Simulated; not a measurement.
# PbO6Li8, r2SCAN: a self-consistent calculation at fixed positions

Program: an electronic-structure code (development build), plane waves with its own PAW datasets. The cell is a slab in vacuum. It was generated, and needn't be a real material.

## Input

Lengths are in Å, energies in eV and positions fractional. Keys for the starting density, mixing and convergence are left out.

```yaml
crystal:
  lattice:
    - [5.640643, 0.0, 0.0]
    - [-2.804443, -5.45665, 0.0]
    - [0.0, 0.0, 15.814833]
  atoms:
    - { symbol: Pb, position: [0.2691, 0.803649, 0.188186] }
    - { symbol: O, position: [0.532898, 0.100515, 0.125011] }
    - { symbol: O, position: [0.154802, 0.23684, 0.0235] }
    - { symbol: O, position: [0.073013, 0.034573, 0.223078] }
    - { symbol: O, position: [0.944841, 0.48893, 0.257513] }
    - { symbol: O, position: [0.037124, 0.661214, 0.083145] }
    - { symbol: O, position: [0.478843, 0.57761, 0.169494] }
    - { symbol: Li, position: [0.381447, 0.034988, 0.005215] }
    - { symbol: Li, position: [0.799791, 0.847864, 0.102763] }
    - { symbol: Li, position: [0.781692, 0.129294, 0.219848] }
    - { symbol: Li, position: [0.825539, 0.295094, 0.0509] }
    - { symbol: Li, position: [0.27372, 0.237049, 0.128994] }
    - { symbol: Li, position: [0.680481, 0.447929, 0.165294] }
    - { symbol: Li, position: [0.298852, 0.576993, 0.064964] }
    - { symbol: Li, position: [0.230928, 0.374034, 0.248593] }
kpoints:
  mp_grid: { grid: [4, 4, 1], shift: [0.0, 0.0, 0.0] }
magnetization:
  spin_polarized: false
scf:
  occupations: { method: fermi_dirac }
  lower_state_search: "off"
hamiltonian:
  pseudopotentials: { kind: paw }
  xc: r2scan
basis:
  ecutwfc: 500
```

## Result

- Free energy: -16978.0978 eV per cell, -1131.8732 eV per atom (its zero depends on the PAW datasets)
- Energy extrapolated to zero smearing: -16978.0950 eV per cell
- Valence electrons: 74
- k-points at the start of the run: 10
- Spin: not polarised

Electrons near each atom are the smooth valence density's integral over a sphere (radii in Å: Pb 1.40, O 0.95, Li 1.40). The spheres may overlap, only waves up to 11 Å⁻¹ are summed, and the values aren't ionic charges.

| Atom | Electrons |
|---|---|
| Pb 1 | 12.33 |
| O 2 | 5.77 |
| O 3 | 5.59 |
| O 4 | 5.64 |
| O 5 | 5.56 |
| O 6 | 5.73 |
| O 7 | 5.75 |
| Li 8 | 2.68 |
| Li 9 | 2.78 |
| Li 10 | 3.23 |
| Li 11 | 3.17 |
| Li 12 | 4.30 |
| Li 13 | 4.24 |
| Li 14 | 4.00 |
| Li 15 | 3.67 |

Long-wave Fourier components of the smooth valence density, as its integral over the cell times exp(-iG·r), in electrons:

| h k l | d, Å | Re | Im |
|---|---|---|---|
| 0 0 1 | 15.815 | 38.7 | -52.1 |
| 0 0 2 | 7.907 | -14.0 | -40.2 |
| 0 1 0 | 5.457 | -0.95 | 0.69 |
| 0 0 3 | 5.272 | -18.4 | -0.97 |
| 0 1 1 | 5.158 | 5.72 | 0.00 |
| 0 1 -1 | 5.158 | -3.34 | -3.10 |
| 1 0 0 | 5.017 | 6.16 | -16.7 |
| 1 -1 0 | 5.005 | -8.61 | -3.01 |
| 1 0 1 | 4.782 | -9.80 | -13.7 |
| 1 0 -1 | 4.782 | 10.5 | -6.16 |
| 1 -1 1 | 4.772 | -5.65 | 6.27 |
| 1 -1 -1 | 4.772 | -0.21 | -9.42 |
| 0 1 2 | 4.491 | 6.66 | -8.18 |
| 0 1 -2 | 4.491 | -3.91 | -6.16 |

This state isn't known to be the ground state.
